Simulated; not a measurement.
# SrSnHGa, a composed functional: a self-consistent calculation at fixed positions

Program: an electronic-structure code (development build), plane waves with its own PAW datasets. The cell is disordered. It was generated, and needn't be a real material.

## Input

Lengths are in Å, energies in eV and positions fractional. Keys for the starting density, mixing and convergence are left out.

```yaml
crystal:
  lattice:
    - [4.381488, 0.719878, -0.526129]
    - [-0.408315, 4.227988, -0.332819]
    - [-0.194092, 0.319098, 5.436662]
  atoms:
    - { symbol: Sr, position: [0.087636, 0.524192, 0.445603] }
    - { symbol: Sn, position: [0.098154, 0.001952, 0.953029] }
    - { symbol: H, position: [0.564144, 0.819323, 0.242154] }
    - { symbol: Ga, position: [0.599952, 0.484206, 0.939228] }
kpoints:
  mp_grid: { grid: [4, 4, 4], shift: [0.0, 0.0, 0.0] }
magnetization:
  spin_polarized: false
scf:
  occupations: { method: tetrahedron }
  lower_state_search: "off"
hamiltonian:
  pseudopotentials: { kind: paw }
  xc:
    exchange: { pbe: { weight: 1.0, kappa: 0.827, mu: 0.11 } }
    correlation: pbesol
basis:
  ecutwfc: 420
```

## Result

- Free energy: -13173.6037 eV per cell, -3293.4009 eV per atom (its zero depends on the PAW datasets)
- Valence electrons: 38
- k-points at the start of the run: 36
- Spin: not polarised

Electrons near each atom are the smooth valence density's integral over a sphere (radii in Å: Sr 1.40, Sn 1.40, H 0.66, Ga 1.40). The spheres may overlap, only waves up to 11 Å⁻¹ are summed, and the values aren't ionic charges.

| Atom | Electrons |
|---|---|
| Sr 1 | 8.02 |
| Sn 2 | 12.19 |
| H 3 | 0.54 |
| Ga 4 | 11.79 |

Long-wave Fourier components of the smooth valence density, as its integral over the cell times exp(-iG·r), in electrons:

| h k l | d, Å | Re | Im |
|---|---|---|---|
| 0 0 1 | 5.394 | 14.7 | 4.24 |
| 1 0 0 | 4.413 | 4.81 | -2.92 |
| 0 1 0 | 4.249 | -6.08 | 0.58 |
| 1 0 -1 | 3.682 | -3.41 | 4.70 |
| 0 1 -1 | 3.347 | 3.11 | -2.18 |
| 0 1 1 | 3.328 | 5.72 | -1.32 |
| 1 0 1 | 3.200 | -5.42 | 1.20 |
| 1 1 0 | 3.180 | 10.7 | -7.03 |
| 1 -1 0 | 2.954 | 9.09 | -8.04 |
| 1 1 -1 | 2.877 | 12.8 | -17.5 |
| 0 0 2 | 2.697 | 14.5 | 12.4 |
| 1 -1 -1 | 2.697 | 10.7 | -16.1 |
| 1 1 1 | 2.620 | 18.2 | -4.47 |
| 1 -1 1 | 2.497 | 18.3 | -5.05 |

This state isn't known to be the ground state.
